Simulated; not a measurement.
# Pb2Ru2, r2SCAN0: a self-consistent calculation at fixed positions

Program: an electronic-structure code (development build), plane waves with its own PAW datasets. The cell is a known structure type with other elements put in, at an estimated volume. It was generated, and needn't be a real material.

## Input

Lengths are in Å, energies in eV and positions fractional. Keys for the starting density, mixing and convergence are left out.

```yaml
crystal:
  lattice:
    - [4.02671987, 0.0, 0.0]
    - [-2.01335943, 3.4872417, 0.0]
    - [0.0, 0.0, 5.61300297]
  atoms:
    - { symbol: Pb, position: [0.3333, 0.6667, 0.25] }
    - { symbol: Pb, position: [0.6666, 0.3333, 0.75] }
    - { symbol: Ru, position: [0.0, 0.0, 0.0], spin: 2.0 }
    - { symbol: Ru, position: [0.0, 0.0, 0.5], spin: -2.0 }
kpoints:
  mp_grid: { grid: [5, 5, 3], shift: [0, 0, 0] }
magnetization:
  spin_polarized: true
scf:
  occupations: { method: fermi_dirac, width: 0.0109 }
hamiltonian:
  pseudopotentials: { kind: paw }
  xc: r2scan0
basis:
  ecutwfc: 500
```

## Result

- Free energy: -35612.9001 eV per cell, -8903.2250 eV per atom (its zero depends on the PAW datasets)
- Energy extrapolated to zero smearing: -35612.9001 eV per cell
- Valence electrons: 60
- k-points at the start of the run: 24
- Spin: collinear
- Total spin moment of the cell: about 1.6 μB

Electrons near each atom are the smooth valence density's integral over a sphere (radii in Å: Pb 1.40, Ru 1.40). The spheres may overlap, only waves up to 11 Å⁻¹ are summed, and the values aren't ionic charges. The spin moments are the program's own, from other spheres that don't overlap.

| Atom | Electrons | Spin moment, μB |
|---|---|---|
| Pb 1 | 12.28 | -0.05 |
| Pb 2 | 12.28 | -0.05 |
| Ru 3 | 15.29 | 0.91 |
| Ru 4 | 15.29 | 0.91 |

Long-wave Fourier components of the smooth valence density, as its integral over the cell times exp(-iG·r), in electrons:

| h k l | d, Å | Re | Im |
|---|---|---|---|
| 1 -1 0 | 3.487 | 13.3 | 0.00 |
| 1 0 0 | 3.487 | 13.3 | 0.00 |
| 0 1 0 | 3.487 | 13.3 | 0.00 |
| 1 -1 1 | 2.962 | 12.8 | 0.00 |
| 1 -1 -1 | 2.962 | -12.8 | 0.00 |
| 1 0 1 | 2.962 | -12.8 | 0.00 |
| 1 0 -1 | 2.962 | 12.8 | 0.00 |
| 0 1 1 | 2.962 | 12.8 | 0.00 |
| 0 1 -1 | 2.962 | -12.8 | 0.00 |
| 0 0 2 | 2.807 | 4.20 | 0.00 |
| 1 0 2 | 2.186 | 18.3 | 0.00 |
| 1 0 -2 | 2.186 | 18.3 | 0.00 |
| 1 -1 2 | 2.186 | 18.3 | 0.00 |
| 1 -1 -2 | 2.186 | 18.3 | 0.00 |

This state isn't known to be the ground state.
